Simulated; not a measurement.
# InSiHg3, r2SCAN: a self-consistent calculation at fixed positions

Program: an electronic-structure code (development build), plane waves with its own PAW datasets. The cell is a known structure type with other elements put in, at an estimated volume. It was generated, and needn't be a real material.

## Input

Lengths are in Å, energies in eV and positions fractional. Keys for the starting density, mixing and convergence are left out.

```yaml
crystal:
  lattice:
    - [3.368391, 5.834223, 0.0]
    - [-3.368391, 5.834223, 0.0]
    - [0.0, 0.0, 6.793232]
  atoms:
    - { symbol: In, position: [0.3333, 0.3334, 0.4999] }
    - { symbol: Si, position: [0.0, 0.0, 0.3382] }
    - { symbol: Hg, position: [0.0, 0.6601, 0.23403] }
    - { symbol: Hg, position: [0.3399, 0.0, 0.23403] }
    - { symbol: Hg, position: [0.6601, 0.3399, 0.23403] }
kpoints:
  mp_grid: { grid: [3, 3, 3], shift: [0.0, 0.0, 0.0] }
magnetization:
  spin_polarized: false
scf:
  occupations: { method: gaussian, width: 0.0117 }
  lower_state_search: "off"
hamiltonian:
  pseudopotentials: { kind: paw }
  xc: r2scan
basis:
  ecutwfc: 500
```

## Result

- Free energy: -47729.8340 eV per cell, -9545.9668 eV per atom (its zero depends on the PAW datasets)
- Energy extrapolated to zero smearing: -47729.8329 eV per cell
- Valence electrons: 77
- k-points at the start of the run: 14
- Spin: not polarised

Electrons near each atom are the smooth valence density's integral over a sphere (radii in Å: In 1.40, Si 1.40, Hg 1.40). The spheres may overlap, only waves up to 11 Å⁻¹ are summed, and the values aren't ionic charges.

| Atom | Electrons |
|---|---|
| In 1 | 11.33 |
| Si 2 | 3.34 |
| Hg 3 | 18.61 |
| Hg 4 | 18.61 |
| Hg 5 | 18.61 |

Long-wave Fourier components of the smooth valence density, as its integral over the cell times exp(-iG·r), in electrons:

| h k l | d, Å | Re | Im |
|---|---|---|---|
| 0 0 1 | 6.793 | -7.62 | -56.5 |
| 0 1 0 | 5.834 | -3.78 | -9.46 |
| 1 0 0 | 5.834 | -3.78 | -9.46 |
| 1 1 0 | 5.834 | -3.78 | 9.46 |
| 0 1 1 | 4.426 | 3.60 | 7.70 |
| 0 1 -1 | 4.426 | 3.68 | 9.12 |
| 1 0 1 | 4.426 | 3.59 | 7.70 |
| 1 0 -1 | 4.426 | 3.67 | 9.12 |
| 1 1 1 | 4.426 | 3.67 | -9.13 |
| 1 1 -1 | 4.426 | 3.59 | -7.70 |
| 0 0 2 | 3.397 | -32.7 | -6.90 |
| 1 -1 0 | 3.368 | -10.7 | -35.3 |
| 1 2 0 | 3.368 | -10.7 | -35.3 |
| 2 1 0 | 3.368 | -10.7 | 35.3 |

This state isn't known to be the ground state.
